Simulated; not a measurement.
# ZrCaGa2Ni4, a composed functional: a self-consistent calculation at fixed positions

Program: an electronic-structure code (development build), plane waves with its own PAW datasets. The cell is a crystal's, with a point defect. It was generated, and needn't be a real material.

## Input

Lengths are in Å, energies in eV and positions fractional. Keys for the starting density, mixing and convergence are left out.

```yaml
crystal:
  lattice:
    - [-3.134557, -0.001395, 3.131203]
    - [3.140538, -0.005274, 3.137184]
    - [-0.003879, 6.261989, -0.006669]
  atoms:
    - { symbol: Zr, position: [0.015563, 0.99216, 0.486858] }
    - { symbol: Ca, position: [0.481166, 0.484091, 0.99081] }
    - { symbol: Ga, position: [0.016183, 0.005281, 0.024064] }
    - { symbol: Ga, position: [0.511838, 0.498837, 0.509973] }
    - { symbol: Ni, position: [0.978107, 0.496548, 0.248731] }
    - { symbol: Ni, position: [0.498599, 0.013093, 0.750646] }
    - { symbol: Ni, position: [0.987837, 0.475517, 0.740114] }
    - { symbol: Ni, position: [0.510289, 0.981747, 0.230691] }
kpoints:
  mp_grid: { grid: [4, 4, 3], shift: [0.0, 0.0, 0.0] }
magnetization:
  spin_polarized: false
scf:
  occupations: { method: tetrahedron }
  lower_state_search: "off"
hamiltonian:
  pseudopotentials: { kind: paw }
  xc: { exchange: { b88: 0.55, slater: 0.45 }, correlation: pbe }
basis:
  ecutwfc: 420
```

## Result

- Free energy: -36596.0502 eV per cell, -4574.5063 eV per atom (its zero depends on the PAW datasets)
- Valence electrons: 120
- k-points at the start of the run: 26
- Spin: not polarised

Electrons near each atom are the smooth valence density's integral over a sphere (radii in Å: Zr 1.40, Ca 1.40, Ga 1.40, Ni 1.38). The spheres may overlap, only waves up to 11 Å⁻¹ are summed, and the values aren't ionic charges.

| Atom | Electrons |
|---|---|
| Zr 1 | 10.09 |
| Ca 2 | 8.88 |
| Ga 3 | 12.17 |
| Ga 4 | 12.08 |
| Ni 5 | 17.67 |
| Ni 6 | 17.58 |
| Ni 7 | 17.61 |
| Ni 8 | 17.65 |

Long-wave Fourier components of the smooth valence density, as its integral over the cell times exp(-iG·r), in electrons:

| h k l | d, Å | Re | Im |
|---|---|---|---|
| 0 0 1 | 6.262 | -0.32 | -1.29 |
| 0 1 0 | 4.439 | 1.05 | -3.02 |
| 1 0 0 | 4.431 | 0.82 | 2.24 |
| 0 1 -1 | 3.626 | 3.94 | 1.83 |
| 1 0 -1 | 3.618 | 1.72 | 1.40 |
| 0 1 1 | 3.617 | 13.7 | -3.67 |
| 1 0 1 | 3.616 | 5.26 | -4.92 |
| 1 -1 0 | 3.138 | -24.7 | -1.53 |
| 1 1 0 | 3.134 | -24.7 | -5.99 |
| 0 0 2 | 3.131 | -25.1 | -7.44 |
| 1 -1 1 | 2.807 | -0.09 | 0.02 |
| 1 1 -1 | 2.805 | -0.32 | 1.70 |
| 1 -1 -1 | 2.804 | -1.84 | 2.38 |
| 1 1 1 | 2.800 | -2.18 | 0.14 |

This state isn't known to be the ground state.
